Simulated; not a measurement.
# H6Pr2Ni2, PBE: a self-consistent calculation at fixed positions

Program: an electronic-structure code (development build), plane waves with its own PAW datasets. The cell is disordered. It was generated, and needn't be a real material.

## Input

Lengths are in Å, energies in eV and positions fractional. Keys for the starting density, mixing and convergence are left out.

```yaml
crystal:
  lattice:
    - [5.298924, 0.602266, 0.193763]
    - [-0.734428, 4.124748, -1.165476]
    - [0.963739, -0.242164, 4.824115]
  atoms:
    - { symbol: H, position: [0.573743, 0.676318, 0.887491] }
    - { symbol: H, position: [0.226044, 0.198685, 0.443425] }
    - { symbol: H, position: [0.354787, 0.493697, 0.874108] }
    - { symbol: H, position: [0.269782, 0.243547, 0.909389] }
    - { symbol: H, position: [0.588909, 0.639741, 0.635213] }
    - { symbol: H, position: [0.731406, 0.948744, 0.0115] }
    - { symbol: Pr, position: [0.604673, 0.096076, 0.514661] }
    - { symbol: Pr, position: [0.049231, 0.691961, 0.615671] }
    - { symbol: Ni, position: [0.480899, 0.429372, 0.152842] }
    - { symbol: Ni, position: [0.294323, 0.906949, 0.092706] }
kpoints:
  mp_grid: { grid: [4, 5, 4], shift: [0.0, 0.5, 0.5] }
magnetization:
  spin_polarized: false
scf:
  occupations: { method: fermi_dirac }
  lower_state_search: "off"
hamiltonian:
  pseudopotentials: { kind: paw }
  xc: pbe
basis:
  ecutwfc: 420
```

## Result

- Free energy: -25641.5327 eV per cell, -2564.1533 eV per atom (its zero depends on the PAW datasets)
- Energy extrapolated to zero smearing: -25641.1479 eV per cell
- Valence electrons: 68
- k-points at the start of the run: 40
- Spin: not polarised

Electrons near each atom are the smooth valence density's integral over a sphere (radii in Å: H 0.66, Pr 1.40, Ni 1.38). The spheres may overlap, only waves up to 11 Å⁻¹ are summed, and the values aren't ionic charges.

| Atom | Electrons |
|---|---|
| H 1 | 0.64 |
| H 2 | 0.68 |
| H 3 | 0.70 |
| H 4 | 0.65 |
| H 5 | 0.68 |
| H 6 | 0.62 |
| Pr 7 | 10.64 |
| Pr 8 | 10.53 |
| Ni 9 | 17.82 |
| Ni 10 | 17.91 |

Long-wave Fourier components of the smooth valence density, as its integral over the cell times exp(-iG·r), in electrons:

| h k l | d, Å | Re | Im |
|---|---|---|---|
| 1 0 0 | 5.200 | -21.2 | -15.4 |
| 0 0 1 | 4.521 | 8.52 | -13.3 |
| 0 1 0 | 4.086 | 2.10 | 4.79 |
| 1 0 1 | 3.843 | -20.2 | 1.91 |
| 0 1 -1 | 3.715 | 4.27 | 0.80 |
| 1 -1 1 | 3.298 | 2.07 | -12.7 |
| 1 1 0 | 3.224 | 12.8 | 5.66 |
| 1 -1 0 | 3.202 | -4.09 | -16.5 |
| 1 0 -1 | 3.100 | -3.27 | -29.3 |
| 1 1 -1 | 2.807 | 15.9 | -2.27 |
| 0 1 1 | 2.625 | -3.72 | 4.30 |
| 2 0 0 | 2.600 | 4.90 | 2.19 |
| 2 0 1 | 2.496 | 2.16 | 12.0 |
| 1 1 1 | 2.474 | 6.65 | -22.4 |

This state isn't known to be the ground state.
